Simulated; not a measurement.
# La4I2Mg4, r2SCAN: a self-consistent calculation at fixed positions

Program: an electronic-structure code (development build), plane waves with its own PAW datasets. The cell is a known structure type with other elements put in, at an estimated volume. It was generated, and needn't be a real material.

## Input

Lengths are in Å, energies in eV and positions fractional. Keys for the starting density, mixing and convergence are left out.

```yaml
crystal:
  lattice:
    - [4.248882, 0.0, 0.0]
    - [-2.124441, 3.679643, 0.0]
    - [0.0, 0.0, 18.632377]
  atoms:
    - { symbol: La, position: [0.0, 0.0, 0.39078] }
    - { symbol: La, position: [0.0, 0.0, 0.89078] }
    - { symbol: La, position: [0.0, 0.0, 0.10922] }
    - { symbol: La, position: [0.0, 0.0, 0.60922] }
    - { symbol: I, position: [0.6667, 0.3333, 0.25] }
    - { symbol: I, position: [0.3334, 0.6667, 0.75] }
    - { symbol: Mg, position: [0.6667, 0.3333, 0.50262] }
    - { symbol: Mg, position: [0.3334, 0.6667, 0.00262] }
    - { symbol: Mg, position: [0.6667, 0.3333, 0.99738] }
    - { symbol: Mg, position: [0.3333, 0.6666, 0.49738] }
kpoints:
  mp_grid: { grid: [5, 5, 1], shift: [0.0, 0.0, 0.0] }
magnetization:
  spin_polarized: false
scf:
  occupations: { method: fermi_dirac }
  lower_state_search: "off"
hamiltonian:
  pseudopotentials: { kind: paw }
  xc: r2scan
basis:
  ecutwfc: 500
```

## Result

- Free energy: -47821.7891 eV per cell, -4782.1789 eV per atom (its zero depends on the PAW datasets)
- Energy extrapolated to zero smearing: -47821.6215 eV per cell
- Valence electrons: 118
- k-points at the start of the run: 13
- Spin: not polarised

Electrons near each atom are the smooth valence density's integral over a sphere (radii in Å: La 1.40, I 1.40, Mg 1.40). The spheres may overlap, only waves up to 11 Å⁻¹ are summed, and the values aren't ionic charges.

| Atom | Electrons |
|---|---|
| La 1 | 8.23 |
| La 2 | 8.23 |
| La 3 | 8.23 |
| La 4 | 8.23 |
| I 5 | 15.12 |
| I 6 | 15.12 |
| Mg 7 | 9.40 |
| Mg 8 | 9.40 |
| Mg 9 | 9.40 |
| Mg 10 | 9.40 |

Long-wave Fourier components of the smooth valence density, as its integral over the cell times exp(-iG·r), in electrons:

| h k l | d, Å | Re | Im |
|---|---|---|---|
| 0 0 2 | 9.316 | 14.1 | 0.00 |
| 0 0 4 | 4.658 | 35.4 | 0.00 |
| 0 1 0 | 3.680 | -5.92 | 0.00 |
| 1 0 0 | 3.680 | -5.92 | 0.01 |
| 1 -1 0 | 3.680 | -5.93 | 0.01 |
| 0 1 1 | 3.610 | -19.7 | 0.00 |
| 0 1 -1 | 3.610 | 19.7 | 0.00 |
| 1 0 1 | 3.610 | 19.7 | 0.00 |
| 1 0 -1 | 3.610 | -19.7 | 0.01 |
| 1 -1 1 | 3.610 | -19.7 | 0.01 |
| 1 -1 -1 | 3.610 | 19.7 | -0.01 |
| 0 1 2 | 3.422 | 0.15 | 0.00 |
| 0 1 -2 | 3.422 | 0.15 | 0.00 |
| 1 0 2 | 3.422 | 0.15 | 0.00 |

This state isn't known to be the ground state.
